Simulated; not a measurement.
# I2H2O2, a composed functional: a self-consistent calculation at fixed positions

Program: an electronic-structure code (development build), plane waves with its own PAW datasets. The cell is a known structure type with other elements put in, at an estimated volume, with no exact symmetry. It was generated, and needn't be a real material.

## Input

Lengths are in Å, energies in eV and positions fractional. Keys for the starting density, mixing and convergence are left out.

```yaml
crystal:
  lattice:
    - [3.64459992, 0.00902671, 0.03080612]
    - [0.00902671, 3.62673434, -0.03906346]
    - [0.07069092, -0.08963862, 8.3486503]
  atoms:
    - { symbol: I, position: [0.212097, 0.206374, 0.63554] }
    - { symbol: I, position: [0.757192, 0.725123, 0.33373] }
    - { symbol: H, position: [0.259718, 0.287132, 0.237278] }
    - { symbol: H, position: [0.796109, 0.735236, 0.782907] }
    - { symbol: O, position: [0.792333, 0.267787, 0.973087] }
    - { symbol: O, position: [0.283295, 0.733027, 0.007696] }
kpoints:
  mp_grid: { grid: [5, 5, 2], shift: [0.0, 0.5, 0.5] }
magnetization:
  spin_polarized: false
scf:
  occupations: { method: fermi_dirac }
  lower_state_search: "off"
hamiltonian:
  pseudopotentials: { kind: paw }
  xc:
    exchange: { pbe: { weight: 1.0, kappa: 0.527, mu: 0.2273 } }
    correlation: lyp
basis:
  ecutwfc: 420
```

## Result

- Free energy: -16163.7366 eV per cell, -2693.9561 eV per atom (its zero depends on the PAW datasets)
- Energy extrapolated to zero smearing: -16163.6041 eV per cell
- Valence electrons: 48
- k-points at the start of the run: 25
- Spin: not polarised

Electrons near each atom are the smooth valence density's integral over a sphere (radii in Å: I 1.40, H 0.66, O 0.95). The spheres may overlap, only waves up to 11 Å⁻¹ are summed, and the values aren't ionic charges.

| Atom | Electrons |
|---|---|
| I 1 | 14.88 |
| I 2 | 14.87 |
| H 3 | 0.40 |
| H 4 | 0.37 |
| O 5 | 5.09 |
| O 6 | 5.09 |

Long-wave Fourier components of the smooth valence density, as its integral over the cell times exp(-iG·r), in electrons:

| h k l | d, Å | Re | Im |
|---|---|---|---|
| 0 0 1 | 8.346 | -6.34 | -1.08 |
| 0 0 2 | 4.173 | 0.71 | -0.19 |
| 1 0 0 | 3.644 | 3.68 | 0.18 |
| 0 1 0 | 3.626 | 0.08 | 0.26 |
| 1 0 1 | 3.361 | 13.7 | 3.43 |
| 0 1 -1 | 3.352 | -19.2 | -2.11 |
| 1 0 -1 | 3.319 | -17.0 | -0.52 |
| 0 1 1 | 3.300 | 14.9 | 5.34 |
| 0 0 3 | 2.782 | 24.3 | 6.60 |
| 1 0 2 | 2.768 | -19.5 | -4.97 |
| 0 1 -2 | 2.767 | 15.2 | 0.78 |
| 1 0 -2 | 2.722 | 18.3 | -2.20 |
| 0 1 2 | 2.708 | -15.4 | -6.90 |
| 1 1 0 | 2.577 | -9.75 | -6.79 |

This state isn't known to be the ground state.
